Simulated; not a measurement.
# Na2Cr2Se4C, PBE: a self-consistent calculation at fixed positions

Program: an electronic-structure code (development build), plane waves with its own PAW datasets. The cell is a crystal's, with a point defect. It was generated, and needn't be a real material.

## Input

Lengths are in Å, energies in eV and positions fractional. Keys for the starting density, mixing and convergence are left out.

```yaml
crystal:
  lattice:
    - [5.715201, 3.048296, 0.012325]
    - [-1.966509, 3.154716, 0.043909]
    - [0.001955, -2.009659, 6.453]
  atoms:
    - { symbol: Na, position: [0.261803, 0.748086, 0.496483] }
    - { symbol: Na, position: [0.751673, 0.227277, 0.498158] }
    - { symbol: Cr, position: [0.991236, 0.998494, 0.98999] }
    - { symbol: Cr, position: [0.484752, 0.480293, 0.003227] }
    - { symbol: Se, position: [0.124284, 0.402046, 0.810475] }
    - { symbol: Se, position: [0.636379, 0.88072, 0.80015] }
    - { symbol: Se, position: [0.376301, 0.084709, 0.196817] }
    - { symbol: Se, position: [0.868314, 0.6113, 0.199719] }
    - { symbol: C, position: [0.829937, 0.493184, 0.894701] }
kpoints:
  mp_grid: { grid: [3, 5, 3], shift: [0.0, 0.5, 0.5] }
magnetization:
  spin_polarized: false
scf:
  occupations: { method: fermi_dirac }
  lower_state_search: "off"
hamiltonian:
  pseudopotentials: { kind: paw }
  xc: pbe
basis:
  ecutwfc: 420
```

## Result

- Free energy: -31854.0961 eV per cell, -3539.3440 eV per atom (its zero depends on the PAW datasets)
- Energy extrapolated to zero smearing: -31853.9170 eV per cell
- Valence electrons: 114
- k-points at the start of the run: 23
- Spin: not polarised

Electrons near each atom are the smooth valence density's integral over a sphere (radii in Å: Na 1.40, Cr 1.40, Se 1.40, C 1.06). The spheres may overlap, only waves up to 11 Å⁻¹ are summed, and the values aren't ionic charges.

| Atom | Electrons |
|---|---|
| Na 1 | 8.30 |
| Na 2 | 8.35 |
| Cr 3 | 13.93 |
| Cr 4 | 13.55 |
| Se 5 | 15.36 |
| Se 6 | 15.29 |
| Se 7 | 15.22 |
| Se 8 | 15.36 |
| C 9 | 3.86 |

Long-wave Fourier components of the smooth valence density, as its integral over the cell times exp(-iG·r), in electrons:

| h k l | d, Å | Re | Im |
|---|---|---|---|
| 0 0 1 | 6.476 | 30.9 | 2.18 |
| 1 0 0 | 6.380 | 1.43 | 3.81 |
| 1 0 -1 | 4.956 | 4.56 | -1.60 |
| 1 0 1 | 4.221 | -0.06 | 3.96 |
| 0 1 0 | 3.588 | -1.44 | 1.59 |
| 0 1 -1 | 3.542 | -3.63 | 1.68 |
| 1 -1 0 | 3.277 | -0.09 | -0.09 |
| 0 0 2 | 3.238 | -1.99 | 4.47 |
| 2 0 0 | 3.190 | 2.25 | 6.24 |
| 1 -1 1 | 3.119 | -10.4 | -0.86 |
| 1 0 -2 | 3.093 | 1.58 | -5.76 |
| 1 1 -1 | 3.076 | -4.21 | 0.80 |
| 2 0 -1 | 3.061 | -9.85 | 3.75 |
| 1 1 0 | 2.996 | -12.1 | 0.06 |

This state isn't known to be the ground state.
